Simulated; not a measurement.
# LaNiO3, r2SCANh: a self-consistent calculation at fixed positions

Program: an electronic-structure code (development build), plane waves with its own PAW datasets. The cell is a known structure type with other elements put in, at an estimated volume. It was generated, and needn't be a real material.

## Input

Lengths are in Å, energies in eV and positions fractional. Keys for the starting density, mixing and convergence are left out.

```yaml
crystal:
  lattice:
    - [3.68731422, 0.0, 0.0]
    - [0.0, 3.68731422, 0.0]
    - [0.0, 0.0, 3.68731422]
  atoms:
    - { symbol: La, position: [0.0, 0.0, 0.0] }
    - { symbol: Ni, position: [0.5, 0.5, 0.5], spin: 2.0 }
    - { symbol: O, position: [0.0, 0.5, 0.5] }
    - { symbol: O, position: [0.5, 0.0, 0.5] }
    - { symbol: O, position: [0.5, 0.5, 0.0] }
kpoints:
  mp_grid: { grid: [5, 5, 5], shift: [0, 0, 0] }
magnetization:
  spin_polarized: true
scf:
  occupations: { method: fermi_dirac, width: 0.0146 }
hamiltonian:
  pseudopotentials: { kind: paw }
  xc: r2scanh
basis:
  ecutwfc: 500
```

## Result

- Free energy: -13818.2327 eV per cell, -2763.6465 eV per atom (its zero depends on the PAW datasets)
- Energy extrapolated to zero smearing: -13818.2325 eV per cell
- Valence electrons: 47
- k-points at the start of the run: 10
- Spin: collinear
- Total spin moment of the cell: about 1.0 μB

Electrons near each atom are the smooth valence density's integral over a sphere (radii in Å: La 1.40, Ni 1.38, O 0.95). The spheres may overlap, only waves up to 11 Å⁻¹ are summed, and the values aren't ionic charges. The spin moments are the program's own, from other spheres that don't overlap.

| Atom | Electrons | Spin moment, μB |
|---|---|---|
| La 1 | 8.18 | 0.00 |
| Ni 2 | 19.51 | 1.03 |
| O 3 | 5.86 | -0.02 |
| O 4 | 5.86 | -0.02 |
| O 5 | 5.86 | -0.02 |

Long-wave Fourier components of the smooth valence density, as its integral over the cell times exp(-iG·r), in electrons:

| h k l | d, Å | Re | Im |
|---|---|---|---|
| 0 0 1 | 3.687 | -14.2 | 0.00 |
| 0 1 0 | 3.687 | -14.2 | 0.00 |
| 1 0 0 | 3.687 | -14.2 | 0.00 |
| 0 1 1 | 2.607 | 11.4 | 0.00 |
| 0 1 -1 | 2.607 | 11.4 | 0.00 |
| 1 0 1 | 2.607 | 11.4 | 0.00 |
| 1 0 -1 | 2.607 | 11.4 | 0.00 |
| 1 1 0 | 2.607 | 11.4 | 0.00 |
| 1 -1 0 | 2.607 | 11.4 | 0.00 |
| 1 1 1 | 2.129 | 0.82 | 0.00 |
| 1 1 -1 | 2.129 | 0.82 | 0.00 |
| 1 -1 1 | 2.129 | 0.82 | 0.00 |
| 1 -1 -1 | 2.129 | 0.82 | 0.00 |
| 0 0 2 | 1.844 | 18.8 | 0.00 |

This state isn't known to be the ground state.
